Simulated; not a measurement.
# Co3S4Mo2Pt6La2, PBE: a self-consistent calculation at fixed positions

Program: an electronic-structure code (development build), plane waves with its own PAW datasets. The cell is a stack of two films. It was generated, and needn't be a real material.

## Input

Lengths are in Å, energies in eV and positions fractional. Keys for the starting density, mixing and convergence are left out.

```yaml
crystal:
  lattice:
    - [5.899079, 0.026323, -0.004066]
    - [-2.827623, -5.561918, -0.087319]
    - [-0.005903, 0.13756, 8.655389]
  atoms:
    - { symbol: Co, position: [0.075282, 0.199296, 0.069365] }
    - { symbol: S, position: [0.084008, 0.880448, 0.214867] }
    - { symbol: S, position: [0.010589, 0.380076, 0.316686] }
    - { symbol: S, position: [0.519059, 0.39142, 0.10976] }
    - { symbol: S, position: [0.651093, 0.014999, 0.032986] }
    - { symbol: Mo, position: [0.376839, 0.673262, 0.175731] }
    - { symbol: Mo, position: [0.717283, 0.581423, 0.352767] }
    - { symbol: Pt, position: [0.093926, 0.611517, 0.604262] }
    - { symbol: Pt, position: [0.858751, 0.057901, 0.862713] }
    - { symbol: La, position: [0.6476, 0.173617, 0.602342] }
    - { symbol: La, position: [0.314813, 0.511076, 0.871707] }
    - { symbol: Pt, position: [0.828659, 0.541101, 0.888947] }
    - { symbol: Pt, position: [0.343005, 0.033245, 0.842374] }
    - { symbol: Pt, position: [0.115099, 0.123439, 0.579153] }
    - { symbol: Pt, position: [0.60698, 0.639416, 0.626709] }
    - { symbol: Co, position: [0.980544, 0.846915, 0.729954] }
    - { symbol: Co, position: [0.30914, 0.490244, 0.466193] }
kpoints:
  mp_grid: { grid: [4, 3, 2], shift: [0.0, 0.5, 0.5] }
magnetization:
  spin_polarized: false
scf:
  occupations: { method: fermi_dirac }
  lower_state_search: "off"
hamiltonian:
  pseudopotentials: { kind: paw }
  xc: pbe
basis:
  ecutwfc: 420
```

## Result

- Free energy: -116526.8141 eV per cell, -6854.5185 eV per atom (its zero depends on the PAW datasets)
- Energy extrapolated to zero smearing: -116526.5179 eV per cell
- Valence electrons: 233
- k-points at the start of the run: 12
- Spin: not polarised

Electrons near each atom are the smooth valence density's integral over a sphere (radii in Å: Co 1.39, S 1.32, Mo 1.40, Pt 1.40, La 1.40). The spheres may overlap, only waves up to 11 Å⁻¹ are summed, and the values aren't ionic charges.

| Atom | Electrons |
|---|---|
| Co 1 | 17.48 |
| S 2 | 5.29 |
| S 3 | 5.67 |
| S 4 | 5.65 |
| S 5 | 6.61 |
| Mo 6 | 12.82 |
| Mo 7 | 12.73 |
| Pt 8 | 17.55 |
| Pt 9 | 18.29 |
| La 10 | 8.49 |
| La 11 | 8.74 |
| Pt 12 | 17.14 |
| Pt 13 | 17.35 |
| Pt 14 | 17.43 |
| Pt 15 | 17.72 |
| Co 16 | 19.65 |
| Co 17 | 18.52 |

Long-wave Fourier components of the smooth valence density, as its integral over the cell times exp(-iG·r), in electrons:

| h k l | d, Å | Re | Im |
|---|---|---|---|
| 0 0 1 | 8.652 | -4.55 | 49.9 |
| 0 1 0 | 5.547 | -16.5 | 9.30 |
| 1 0 0 | 5.246 | 27.0 | -12.1 |
| 1 -1 0 | 5.171 | 35.5 | 8.32 |
| 0 1 -1 | 4.739 | 37.6 | -40.1 |
| 0 1 1 | 4.603 | 20.4 | 7.86 |
| 1 0 -1 | 4.518 | 13.2 | -7.98 |
| 1 -1 1 | 4.467 | 13.7 | 4.29 |
| 1 0 1 | 4.455 | -5.41 | 29.7 |
| 1 -1 -1 | 4.411 | -31.5 | -3.51 |
| 0 0 2 | 4.326 | 4.68 | -10.0 |
| 0 1 -2 | 3.466 | -20.5 | -25.0 |
| 1 0 -2 | 3.364 | 16.2 | -6.08 |
| 0 1 2 | 3.360 | -11.3 | -31.3 |

This state isn't known to be the ground state.
